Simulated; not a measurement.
# Hg2I2, r2SCAN: a self-consistent calculation at fixed positions

Program: an electronic-structure code (development build), plane waves with its own PAW datasets. The cell matches entry 2233659 of the Crystallography Open Database, at 0.993 times its volume per atom.

## Input

Lengths are in Å, energies in eV and positions fractional. Keys for the starting density, mixing and convergence are left out.

```yaml
crystal:
  lattice:
    - [-2.44266047, 2.44266047, 5.81013431]
    - [2.44266047, -2.44266047, 5.81013431]
    - [2.44266047, 2.44266047, -5.81013431]
  atoms:
    - { symbol: Hg, position: [0.11118, 0.11118, 0.0] }
    - { symbol: Hg, position: [0.88882, 0.88882, 0.0] }
    - { symbol: I, position: [0.34524, 0.34524, 0.0] }
    - { symbol: I, position: [0.65476, 0.65476, 0.0] }
kpoints:
  mp_grid: { grid: [4, 4, 5], shift: [0.0, 0.0, 0.5] }
magnetization:
  spin_polarized: false
scf:
  occupations: { method: fermi_dirac }
  lower_state_search: "off"
hamiltonian:
  pseudopotentials: { kind: paw }
  xc: r2scan
basis:
  ecutwfc: 500
```

## Result

- Free energy: -42712.9178 eV per cell, -10678.2295 eV per atom (its zero depends on the PAW datasets)
- Energy extrapolated to zero smearing: -42712.9178 eV per cell
- Valence electrons: 74
- k-points at the start of the run: 27
- Spin: not polarised

Electrons near each atom are the smooth valence density's integral over a sphere (radii in Å: Hg 1.40, I 1.40). The spheres may overlap, only waves up to 11 Å⁻¹ are summed, and the values aren't ionic charges.

| Atom | Electrons |
|---|---|
| Hg 1 | 18.56 |
| Hg 2 | 18.56 |
| I 3 | 15.11 |
| I 4 | 15.11 |

Long-wave Fourier components of the smooth valence density, as its integral over the cell times exp(-iG·r), in electrons:

| h k l | d, Å | Re | Im |
|---|---|---|---|
| 1 1 -1 | 5.810 | -4.58 | 0.00 |
| 0 1 0 | 4.503 | 9.59 | 0.00 |
| 0 1 -1 | 4.503 | 9.59 | 0.00 |
| 1 0 0 | 4.503 | 9.59 | 0.00 |
| 1 0 -1 | 4.503 | 9.59 | 0.00 |
| 1 -1 0 | 3.454 | 50.3 | 0.00 |
| 0 0 1 | 3.454 | 50.3 | 0.00 |
| 1 2 -1 | 3.035 | 7.43 | 0.00 |
| 1 2 -2 | 3.035 | 7.43 | 0.00 |
| 2 1 -2 | 3.035 | 7.43 | 0.00 |
| 2 1 -1 | 3.035 | 7.43 | 0.00 |
| 0 2 -1 | 2.969 | -2.98 | 0.00 |
| 1 1 0 | 2.969 | -2.98 | 0.00 |
| 1 1 -2 | 2.969 | -2.98 | 0.00 |

This state isn't known to be the ground state.
